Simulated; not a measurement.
# Sr2H2I2, r2SCAN: a self-consistent calculation at fixed positions

Program: an electronic-structure code (development build), plane waves with its own PAW datasets. The cell is strained, with displaced atoms. It was generated, and needn't be a real material.

## Input

Lengths are in Å, energies in eV and positions fractional. Keys for the starting density, mixing and convergence are left out.

```yaml
crystal:
  lattice:
    - [4.516691, -0.079319, 0.060573]
    - [-0.079319, 4.210752, -0.013969]
    - [0.1171, -0.027005, 8.375842]
  atoms:
    - { symbol: Sr, position: [0.009294, 0.538864, 0.186819] }
    - { symbol: Sr, position: [0.478344, 0.090838, 0.834341] }
    - { symbol: H, position: [0.977502, 0.977895, 0.997498] }
    - { symbol: H, position: [0.472212, 0.477757, 0.023282] }
    - { symbol: I, position: [0.976278, 0.519011, 0.728512] }
    - { symbol: I, position: [0.500671, 0.012423, 0.305299] }
kpoints:
  mp_grid: { grid: [4, 4, 2], shift: [0.5, 0.5, 0.5] }
magnetization:
  spin_polarized: false
scf:
  occupations: { method: gaussian, width: 0.0368 }
  lower_state_search: "off"
hamiltonian:
  pseudopotentials: { kind: paw }
  xc: r2scan
basis:
  ecutwfc: 500
```

## Result

- Free energy: -22205.1411 eV per cell, -3700.8569 eV per atom (its zero depends on the PAW datasets)
- Energy extrapolated to zero smearing: -22205.1411 eV per cell
- Valence electrons: 56
- k-points at the start of the run: 16
- Spin: not polarised

Electrons near each atom are the smooth valence density's integral over a sphere (radii in Å: Sr 1.40, H 0.66, I 1.40). The spheres may overlap, only waves up to 11 Å⁻¹ are summed, and the values aren't ionic charges.

| Atom | Electrons |
|---|---|
| Sr 1 | 8.01 |
| Sr 2 | 8.05 |
| H 3 | 0.64 |
| H 4 | 0.66 |
| I 5 | 15.23 |
| I 6 | 15.21 |

Long-wave Fourier components of the smooth valence density, as its integral over the cell times exp(-iG·r), in electrons:

| h k l | d, Å | Re | Im |
|---|---|---|---|
| 0 0 1 | 8.373 | 2.38 | 0.14 |
| 1 0 0 | 4.513 | -0.10 | 0.69 |
| 0 1 0 | 4.209 | -0.76 | -1.39 |
| 0 0 2 | 4.187 | -27.6 | 5.50 |
| 1 0 1 | 4.019 | 0.47 | 12.5 |
| 1 0 -1 | 3.928 | 3.31 | -14.1 |
| 0 1 -1 | 3.769 | -3.90 | 12.7 |
| 0 1 1 | 3.752 | -0.48 | -14.5 |
| 1 -1 0 | 3.135 | -27.3 | -7.55 |
| 1 0 2 | 3.112 | -2.24 | -18.0 |
| 1 0 -2 | 3.029 | -3.57 | 15.4 |
| 1 1 0 | 3.024 | -27.4 | 4.33 |
| 0 1 -2 | 2.977 | -0.57 | -16.0 |
| 0 1 2 | 2.960 | 6.91 | 15.7 |

This state isn't known to be the ground state.
